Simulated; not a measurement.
# PO4, a composed functional: a self-consistent calculation at fixed positions

Program: an electronic-structure code (development build), plane waves with its own PAW datasets. The system is an isolated atom, molecule or cluster in a periodic box.

## Input

Lengths are in Å, energies in eV and positions fractional. Keys for the starting density, mixing and convergence are left out.

```yaml
crystal:
  lattice:
    - [10.253758, 0.0, 0.0]
    - [0.0, 10.253758, 0.0]
    - [0.0, 0.0, 10.253758]
  atoms:
    - { symbol: P, position: [0.5, 0.5, 0.5], spin: 0.2 }
    - { symbol: O, position: [0.58308535, 0.58308535, 0.58308535], spin: 0.2 }
    - { symbol: O, position: [0.58308535, 0.41691465, 0.41691465], spin: 0.2 }
    - { symbol: O, position: [0.41691465, 0.58308535, 0.41691465], spin: 0.2 }
    - { symbol: O, position: [0.41691465, 0.41691465, 0.58308535], spin: 0.2 }
kpoints:
  mp_grid: { grid: [1, 1, 1], shift: [0, 0, 0] }
magnetization:
  spin_polarized: true
scf:
  occupations: { method: gaussian, width: 0.0227 }
hamiltonian:
  pseudopotentials: { kind: paw }
  xc:
    exchange: pbe
    correlation: pbe
    exx: { coeff: 0.242, omega: 0.322 }
basis:
  ecutwfc: 420
```

## Result

- Free energy: -3017.6097 eV per cell, -603.5219 eV per atom (its zero depends on the PAW datasets)
- Valence electrons: 29
- k-points at the start of the run: 1
- Spin: collinear
- Total spin moment of the cell: about 3.0 μB

Electrons near each atom are the smooth valence density's integral over a sphere (radii in Å: P 1.39, O 0.95). The spheres may overlap, only waves up to 11 Å⁻¹ are summed, and the values aren't ionic charges. The spin moments are the program's own, from other spheres that don't overlap.

| Atom | Electrons | Spin moment, μB |
|---|---|---|
| P 1 | 11.08 | -0.04 |
| O 2 | 5.70 | 0.58 |
| O 3 | 5.70 | 0.58 |
| O 4 | 5.70 | 0.58 |
| O 5 | 5.70 | 0.58 |

Long-wave Fourier components of the smooth valence density, as its integral over the cell times exp(-iG·r), in electrons:

| h k l | d, Å | Re | Im |
|---|---|---|---|
| 0 0 1 | 10.254 | -24.7 | 0.00 |
| 0 1 0 | 10.254 | -24.7 | 0.00 |
| 1 0 0 | 10.254 | -24.7 | 0.00 |
| 0 1 1 | 7.250 | 21.0 | 0.00 |
| 0 1 -1 | 7.250 | 21.0 | 0.00 |
| 1 0 1 | 7.250 | 21.0 | 0.00 |
| 1 0 -1 | 7.250 | 21.0 | 0.00 |
| 1 1 0 | 7.250 | 21.0 | 0.00 |
| 1 -1 0 | 7.250 | 21.0 | 0.00 |
| 1 1 1 | 5.920 | -17.9 | -2.83 |
| 1 1 -1 | 5.920 | -17.9 | 2.83 |
| 1 -1 1 | 5.920 | -17.9 | 2.83 |
| 1 -1 -1 | 5.920 | -17.9 | -2.83 |
| 0 0 2 | 5.127 | 14.0 | 0.00 |

This state isn't known to be the ground state.
